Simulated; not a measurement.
# Pt2Ga2Mn2, RPBE: a self-consistent calculation at fixed positions

Program: an electronic-structure code (development build), plane waves with its own PAW datasets. The cell is a crystal's, with a point defect. It was generated, and needn't be a real material.

## Input

Lengths are in Å, energies in eV and positions fractional. Keys for the starting density, mixing and convergence are left out.

```yaml
crystal:
  lattice:
    - [4.381696, -0.02363, 0.03017]
    - [-2.211313, 3.76886, -0.000846]
    - [0.038869, 0.021182, 5.615794]
  atoms:
    - { symbol: Pt, position: [0.363002, 0.695408, 0.739801] }
    - { symbol: Ga, position: [0.69376, 0.290259, 0.251202] }
    - { symbol: Pt, position: [0.320995, 0.644644, 0.206575] }
    - { symbol: Ga, position: [0.66898, 0.306149, 0.76487] }
    - { symbol: Mn, position: [0.001063, 0.043747, 0.007715] }
    - { symbol: Mn, position: [0.964663, 0.969298, 0.524683] }
kpoints:
  mp_grid: { grid: [5, 5, 3], shift: [0.5, 0.5, 0.0] }
magnetization:
  spin_polarized: false
scf:
  occupations: { method: fermi_dirac, width: 0.0582 }
  lower_state_search: "off"
hamiltonian:
  pseudopotentials: { kind: paw }
  xc: rpbe
basis:
  ecutwfc: 420
```

## Result

- Free energy: -40456.4633 eV per cell, -6742.7439 eV per atom (its zero depends on the PAW datasets)
- Energy extrapolated to zero smearing: -40456.3785 eV per cell
- Valence electrons: 92
- k-points at the start of the run: 38
- Spin: not polarised

Electrons near each atom are the smooth valence density's integral over a sphere (radii in Å: Pt 1.40, Ga 1.40, Mn 1.40). The spheres may overlap, only waves up to 11 Å⁻¹ are summed, and the values aren't ionic charges.

| Atom | Electrons |
|---|---|
| Pt 1 | 17.14 |
| Ga 2 | 12.35 |
| Pt 3 | 17.10 |
| Ga 4 | 12.37 |
| Mn 5 | 14.45 |
| Mn 6 | 14.26 |

Long-wave Fourier components of the smooth valence density, as the integral over the cell of the density times exp(-iG·r), in electrons:

| h k l | d, Å | Re | Im |
|---|---|---|---|
| 0 0 1 | 5.615 | 4.30 | 1.90 |
| 1 -1 0 | 3.803 | -4.11 | 13.0 |
| 1 0 0 | 3.767 | 0.74 | -0.63 |
| 0 1 0 | 3.757 | 4.50 | 2.13 |
| 1 -1 1 | 3.161 | -0.02 | 6.10 |
| 1 0 1 | 3.151 | -1.87 | -6.81 |
| 1 -1 -1 | 3.137 | -3.55 | 1.96 |
| 0 1 1 | 3.134 | -4.78 | -0.79 |
| 0 1 -1 | 3.111 | 0.84 | -7.13 |
| 1 0 -1 | 3.106 | 0.15 | -1.02 |
| 0 0 2 | 2.808 | -16.8 | -8.85 |
| 1 0 2 | 2.268 | 25.2 | -1.79 |
| 1 -1 2 | 2.268 | 39.9 | -2.20 |
| 0 1 2 | 2.257 | 32.7 | 0.14 |

This state isn't known to be the ground state. Spin polarisation was switched off, and a magnetic state may lie much lower.
